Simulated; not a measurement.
# Au2F12Ca, a composed functional: a self-consistent calculation at fixed positions

Program: an electronic-structure code (development build), plane waves with its own PAW datasets. The cell is disordered. It was generated, and needn't be a real material.

## Input

Lengths are in Å, energies in eV and positions fractional. Keys for the starting density, mixing and convergence are left out.

```yaml
crystal:
  lattice:
    - [6.069673, -0.381553, -0.253622]
    - [-0.806677, 6.829157, -1.330245]
    - [-0.079915, -1.293259, 5.621145]
  atoms:
    - { symbol: Au, position: [0.587656, 0.740138, 0.034561] }
    - { symbol: Au, position: [0.909835, 0.193502, 0.59988] }
    - { symbol: F, position: [0.664343, 0.066294, 0.903619] }
    - { symbol: F, position: [0.531848, 0.896782, 0.532636] }
    - { symbol: F, position: [0.206785, 0.919276, 0.475711] }
    - { symbol: F, position: [0.200146, 0.557328, 0.736181] }
    - { symbol: F, position: [0.862814, 0.579673, 0.677508] }
    - { symbol: F, position: [0.485408, 0.139968, 0.441788] }
    - { symbol: F, position: [0.458984, 0.4485, 0.547534] }
    - { symbol: F, position: [0.555776, 0.323751, 0.819086] }
    - { symbol: Ca, position: [0.138588, 0.999903, 0.010782] }
    - { symbol: F, position: [0.745779, 0.691067, 0.43508] }
    - { symbol: F, position: [0.720561, 0.301899, 0.262496] }
    - { symbol: F, position: [0.966543, 0.435589, 0.113452] }
    - { symbol: F, position: [0.457169, 0.413325, 0.172888] }
kpoints:
  mp_grid: { grid: [3, 3, 4], shift: [0.0, 0.5, 0.5] }
magnetization:
  spin_polarized: false
scf:
  occupations: { method: fermi_dirac, width: 0.0901 }
  lower_state_search: "off"
hamiltonian:
  pseudopotentials: { kind: paw }
  xc:
    exchange: { pbe: { weight: 1.0, kappa: 0.835, mu: 0.2714 } }
    correlation: lda
basis:
  ecutwfc: 420
```

## Result

- Free energy: -38342.1791 eV per cell, -2556.1453 eV per atom (its zero depends on the PAW datasets)
- Energy extrapolated to zero smearing: -38341.9248 eV per cell
- Valence electrons: 132
- k-points at the start of the run: 18
- Spin: not polarised

Electrons near each atom are the smooth valence density's integral over a sphere (radii in Å: Au 1.40, F 0.96, Ca 1.40). The spheres may overlap, only waves up to 11 Å⁻¹ are summed, and the values aren't ionic charges.

| Atom | Electrons |
|---|---|
| Au 1 | 17.32 |
| Au 2 | 17.33 |
| F 3 | 6.50 |
| F 4 | 6.43 |
| F 5 | 6.52 |
| F 6 | 6.49 |
| F 7 | 6.48 |
| F 8 | 6.48 |
| F 9 | 6.41 |
| F 10 | 6.46 |
| Ca 11 | 8.06 |
| F 12 | 6.43 |
| F 13 | 6.41 |
| F 14 | 6.46 |
| F 15 | 6.44 |

Long-wave Fourier components of the smooth valence density, as its integral over the cell times exp(-iG·r), in electrons:

| h k l | d, Å | Re | Im |
|---|---|---|---|
| 0 1 0 | 6.282 | -3.50 | -8.09 |
| 1 0 0 | 5.957 | -17.0 | 23.2 |
| 0 0 1 | 5.244 | -8.70 | 8.10 |
| 0 1 -1 | 5.234 | -8.70 | 11.1 |
| 1 -1 0 | 4.836 | -2.20 | 5.38 |
| 1 0 -1 | 4.193 | -7.33 | -8.85 |
| 1 -1 1 | 4.030 | -2.04 | -0.34 |
| 1 1 0 | 3.944 | 6.21 | -13.4 |
| 1 1 -1 | 3.841 | 4.39 | -5.30 |
| 1 0 1 | 3.722 | -5.95 | 9.53 |
| 0 1 1 | 3.392 | -1.76 | 9.78 |
| 0 2 -1 | 3.384 | -14.5 | 1.21 |
| 1 -1 -1 | 3.216 | 15.2 | 12.1 |
| 0 2 0 | 3.141 | -2.29 | -1.12 |

This state isn't known to be the ground state.
